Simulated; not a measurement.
# K4Hf2, LDA: a self-consistent calculation at fixed positions

Program: an electronic-structure code (development build), plane waves with its own PAW datasets. The cell is a known structure type with other elements put in, then strained and with its atoms displaced. It was generated, and needn't be a real material.

## Input

Lengths are in Å, energies in eV and positions fractional. Keys for the starting density, mixing and convergence are left out.

```yaml
crystal:
  lattice:
    - [3.34228, 5.586025, 0.063904]
    - [3.622115, -5.747751, 0.051409]
    - [-0.121603, -0.007615, -7.00082]
  atoms:
    - { symbol: K, position: [0.656682, 0.353844, 0.792426] }
    - { symbol: K, position: [0.317001, 0.640256, 0.23302] }
    - { symbol: Hf, position: [0.343296, 0.651989, 0.759077] }
    - { symbol: Hf, position: [0.730306, 0.368581, 0.235947] }
    - { symbol: K, position: [0.043795, 0.036083, 0.999328] }
    - { symbol: K, position: [0.925292, 0.989921, 0.500823] }
kpoints:
  mp_grid: { grid: [3, 3, 3], shift: [0.0, 0.0, 0.5] }
magnetization:
  spin_polarized: false
scf:
  occupations: { method: fermi_dirac }
  lower_state_search: "off"
hamiltonian:
  pseudopotentials: { kind: paw }
  xc: lda
basis:
  ecutwfc: 420
```

## Result

- Free energy: -36928.7797 eV per cell, -6154.7966 eV per atom (its zero depends on the PAW datasets)
- Energy extrapolated to zero smearing: -36928.5486 eV per cell
- Valence electrons: 88
- k-points at the start of the run: 14
- Spin: not polarised

Electrons near each atom are the smooth valence density's integral over a sphere (radii in Å: K 1.40, Hf 1.40). The spheres may overlap, only waves up to 11 Å⁻¹ are summed, and the values aren't ionic charges.

| Atom | Electrons |
|---|---|
| K 1 | 7.88 |
| K 2 | 7.87 |
| Hf 3 | 23.65 |
| Hf 4 | 23.67 |
| K 5 | 7.83 |
| K 6 | 7.83 |

Long-wave Fourier components of the smooth valence density, as its integral over the cell times exp(-iG·r), in electrons:

| h k l | d, Å | Re | Im |
|---|---|---|---|
| 0 0 1 | 6.998 | 6.39 | -0.11 |
| 0 1 0 | 6.058 | -23.7 | 0.50 |
| 1 0 0 | 5.804 | -8.92 | 4.41 |
| 1 -1 0 | 5.662 | -14.5 | 6.03 |
| 0 1 -1 | 4.644 | 19.1 | -5.65 |
| 1 0 -1 | 4.535 | -28.9 | 6.76 |
| 0 1 1 | 4.518 | -26.2 | -0.67 |
| 1 -1 -1 | 4.409 | 21.7 | -11.0 |
| 1 0 1 | 4.403 | 25.3 | -12.8 |
| 1 -1 1 | 4.394 | -25.6 | 2.66 |
| 0 0 2 | 3.499 | -36.1 | 0.45 |
| 1 1 0 | 3.478 | 54.9 | -9.15 |
| 1 -2 0 | 3.386 | 57.8 | -0.47 |
| 2 -1 0 | 3.253 | 51.9 | -9.88 |

This state isn't known to be the ground state.
